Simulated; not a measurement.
# Li3GdBi2, PBE: a self-consistent calculation at fixed positions

Program: an electronic-structure code (development build), plane waves with its own PAW datasets. The cell is strained, with displaced atoms. It was generated, and needn't be a real material.

## Input

Lengths are in Å, energies in eV and positions fractional. Keys for the starting density, mixing and convergence are left out.

```yaml
crystal:
  lattice:
    - [4.441992, 0.000791, 0.001019]
    - [-2.220311, 3.854678, -0.00126]
    - [0.001616, -0.001375, 7.05342]
  atoms:
    - { symbol: Li, position: [0.364327, 0.721469, 0.631812] }
    - { symbol: Li, position: [0.707905, 0.330467, 0.311936] }
    - { symbol: Li, position: [0.975556, 0.977059, 0.499071] }
    - { symbol: Gd, position: [0.032117, 0.959677, 0.021113] }
    - { symbol: Bi, position: [0.368977, 0.647051, 0.244189] }
    - { symbol: Bi, position: [0.700874, 0.306941, 0.766618] }
kpoints:
  mp_grid: { grid: [5, 5, 3], shift: [0.0, 0.5, 0.5] }
magnetization:
  spin_polarized: false
scf:
  occupations: { method: fermi_dirac }
  lower_state_search: "off"
hamiltonian:
  pseudopotentials: { kind: paw }
  xc: pbe
basis:
  ecutwfc: 420
```

## Result

- Free energy: -34735.5879 eV per cell, -5789.2646 eV per atom (its zero depends on the PAW datasets)
- Energy extrapolated to zero smearing: -34735.1570 eV per cell
- Valence electrons: 57
- k-points at the start of the run: 38
- Spin: not polarised

Electrons near each atom are the smooth valence density's integral over a sphere (radii in Å: Li 1.40, Gd 1.40, Bi 1.40). The spheres may overlap, only waves up to 11 Å⁻¹ are summed, and the values aren't ionic charges.

| Atom | Electrons |
|---|---|
| Li 1 | 2.98 |
| Li 2 | 3.02 |
| Li 3 | 2.66 |
| Gd 4 | 15.96 |
| Bi 5 | 13.18 |
| Bi 6 | 13.07 |

Long-wave Fourier components of the smooth valence density, as its integral over the cell times exp(-iG·r), in electrons:

| h k l | d, Å | Re | Im |
|---|---|---|---|
| 0 0 1 | 7.053 | 12.3 | -2.68 |
| 0 1 0 | 3.855 | 3.35 | 2.33 |
| 1 0 0 | 3.849 | 2.62 | 0.45 |
| 1 -1 0 | 3.848 | 0.94 | -1.67 |
| 0 0 2 | 3.527 | -6.56 | -2.46 |
| 0 1 -1 | 3.383 | -3.59 | -0.10 |
| 0 1 1 | 3.382 | 22.0 | 2.76 |
| 1 0 1 | 3.379 | -2.59 | -0.29 |
| 1 -1 1 | 3.379 | 20.1 | -12.3 |
| 1 0 -1 | 3.379 | 22.3 | -3.06 |
| 1 -1 -1 | 3.377 | -2.28 | 0.55 |
| 0 1 -2 | 2.603 | 12.1 | 7.01 |
| 0 1 2 | 2.602 | 22.2 | 1.33 |
| 1 -1 2 | 2.601 | 19.4 | -8.59 |

This state isn't known to be the ground state.
